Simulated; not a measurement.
# N7V2P2, BLYP: a self-consistent calculation at fixed positions

Program: an electronic-structure code (development build), plane waves with its own PAW datasets. The cell is a crystal's, with a point defect. It was generated, and needn't be a real material.

## Input

Lengths are in Å, energies in eV and positions fractional. Keys for the starting density, mixing and convergence are left out.

```yaml
crystal:
  lattice:
    - [2.570899, 3.781897, 0.127977]
    - [2.702044, -3.870155, 0.010938]
    - [-0.166878, -0.09462, -6.149208]
  atoms:
    - { symbol: "N", position: [0.239139, 0.755674, 0.943698] }
    - { symbol: "N", position: [0.754247, 0.248056, 0.447689] }
    - { symbol: "N", position: [0.740185, 0.240252, 0.051847] }
    - { symbol: "N", position: [0.24248, 0.752826, 0.539902] }
    - { symbol: V, position: [0.992578, 0.990746, 0.003779] }
    - { symbol: V, position: [0.998032, 0.98784, 0.505379] }
    - { symbol: "N", position: [0.699785, 0.768693, 0.753109] }
    - { symbol: "N", position: [0.766731, 0.703172, 0.252424] }
    - { symbol: "N", position: [0.234864, 0.285293, 0.752345] }
    - { symbol: P, position: [0.354006, 0.650289, 0.746062] }
    - { symbol: P, position: [0.655485, 0.35067, 0.242263] }
kpoints:
  mp_grid: { grid: [4, 4, 3], shift: [0.0, 0.5, 0.5] }
magnetization:
  spin_polarized: false
scf:
  occupations: { method: fermi_dirac }
  lower_state_search: "off"
hamiltonian:
  pseudopotentials: { kind: paw }
  xc: blyp
basis:
  ecutwfc: 420
```

## Result

- Free energy: -10048.8211 eV per cell, -913.5292 eV per atom (its zero depends on the PAW datasets)
- Energy extrapolated to zero smearing: -10048.7172 eV per cell
- Valence electrons: 71
- k-points at the start of the run: 24
- Spin: not polarised

Electrons near each atom are the smooth valence density's integral over a sphere (radii in Å: N 1.02, V 1.40, P 1.39). The spheres may overlap, only waves up to 11 Å⁻¹ are summed, and the values aren't ionic charges.

| Atom | Electrons |
|---|---|
| N 1 | 5.15 |
| N 2 | 5.18 |
| N 3 | 5.28 |
| N 4 | 5.22 |
| V 5 | 12.69 |
| V 6 | 12.84 |
| N 7 | 5.23 |
| N 8 | 5.12 |
| N 9 | 5.02 |
| P 10 | 9.44 |
| P 11 | 8.56 |

Long-wave Fourier components of the smooth valence density, as its integral over the cell times exp(-iG·r), in electrons:

| h k l | d, Å | Re | Im |
|---|---|---|---|
| 0 0 1 | 6.140 | 0.05 | 4.57 |
| 0 1 0 | 4.409 | 15.7 | 5.61 |
| 1 0 0 | 4.267 | 16.6 | 4.88 |
| 1 -1 0 | 3.823 | 12.2 | 0.14 |
| 0 1 -1 | 3.628 | 4.99 | -1.33 |
| 1 0 -1 | 3.610 | -12.9 | 1.62 |
| 0 1 1 | 3.537 | -4.36 | 0.37 |
| 1 0 1 | 3.407 | 11.7 | -0.48 |
| 1 -1 -1 | 3.293 | 7.61 | -3.83 |
| 1 -1 1 | 3.200 | -7.02 | 4.01 |
| 0 0 2 | 3.070 | 14.1 | -0.28 |
| 1 1 0 | 2.632 | 20.6 | 1.14 |
| 1 0 -2 | 2.568 | 16.0 | -2.13 |
| 0 1 -2 | 2.552 | 17.9 | -1.01 |

This state isn't known to be the ground state.
